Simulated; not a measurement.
# HoSi2Ru3, a composed functional: a self-consistent calculation at fixed positions

Program: an electronic-structure code (development build), plane waves with its own PAW datasets. The cell is a known structure type with other elements put in, then strained and with its atoms displaced. It was generated, and needn't be a real material.

## Input

Lengths are in Å, energies in eV and positions fractional. Keys for the starting density, mixing and convergence are left out.

```yaml
crystal:
  lattice:
    - [6.046284, -0.140878, 0.182967]
    - [-3.145146, 5.478822, -0.052675]
    - [0.101081, 0.024757, 3.192703]
  atoms:
    - { symbol: Ho, position: [0.005446, 0.019217, 0.998226] }
    - { symbol: Si, position: [0.327032, 0.672989, 0.008514] }
    - { symbol: Si, position: [0.669567, 0.34246, 0.967392] }
    - { symbol: Ru, position: [0.489582, 0.997767, 0.525941] }
    - { symbol: Ru, position: [0.515164, 0.544932, 0.501002] }
    - { symbol: Ru, position: [0.011508, 0.503316, 0.513797] }
kpoints:
  mp_grid: { grid: [4, 4, 6], shift: [0.0, 0.0, 0.0] }
magnetization:
  spin_polarized: false
scf:
  occupations: { method: fermi_dirac }
  lower_state_search: "off"
hamiltonian:
  pseudopotentials: { kind: paw }
  xc:
    exchange: { pbe: { weight: 1.0, kappa: 0.95, mu: 0.2407 } }
    correlation: pbesol
basis:
  ecutwfc: 420
```

## Result

- Free energy: -30361.0174 eV per cell, -5060.1696 eV per atom (its zero depends on the PAW datasets)
- Energy extrapolated to zero smearing: -30360.6230 eV per cell
- Valence electrons: 77
- k-points at the start of the run: 52
- Spin: not polarised

Electrons near each atom are the smooth valence density's integral over a sphere (radii in Å: Ho 1.40, Si 1.40, Ru 1.40). The spheres may overlap, only waves up to 11 Å⁻¹ are summed, and the values aren't ionic charges.

| Atom | Electrons |
|---|---|
| Ho 1 | 18.86 |
| Si 2 | 4.45 |
| Si 3 | 3.96 |
| Ru 4 | 15.32 |
| Ru 5 | 15.31 |
| Ru 6 | 15.51 |

Long-wave Fourier components of the smooth valence density, as its integral over the cell times exp(-iG·r), in electrons:

| h k l | d, Å | Re | Im |
|---|---|---|---|
| 0 1 0 | 5.404 | 1.91 | 2.27 |
| 1 -1 0 | 5.375 | 1.19 | 3.93 |
| 1 0 0 | 5.166 | 1.79 | -1.22 |
| 0 0 1 | 3.188 | -13.8 | 3.04 |
| 1 -2 0 | 3.158 | 7.03 | -2.15 |
| 1 1 0 | 3.031 | 5.18 | -5.62 |
| 2 -1 0 | 3.016 | 5.94 | 2.29 |
| 1 -1 1 | 2.800 | 21.3 | -2.76 |
| 1 0 1 | 2.791 | 20.9 | -0.79 |
| 0 1 1 | 2.766 | 20.8 | -3.60 |
| 0 1 -1 | 2.725 | 20.2 | -4.90 |
| 0 2 0 | 2.702 | 36.2 | -7.72 |
| 2 -2 0 | 2.688 | 36.9 | 5.26 |
| 1 -1 -1 | 2.687 | 20.2 | 1.49 |

This state isn't known to be the ground state.
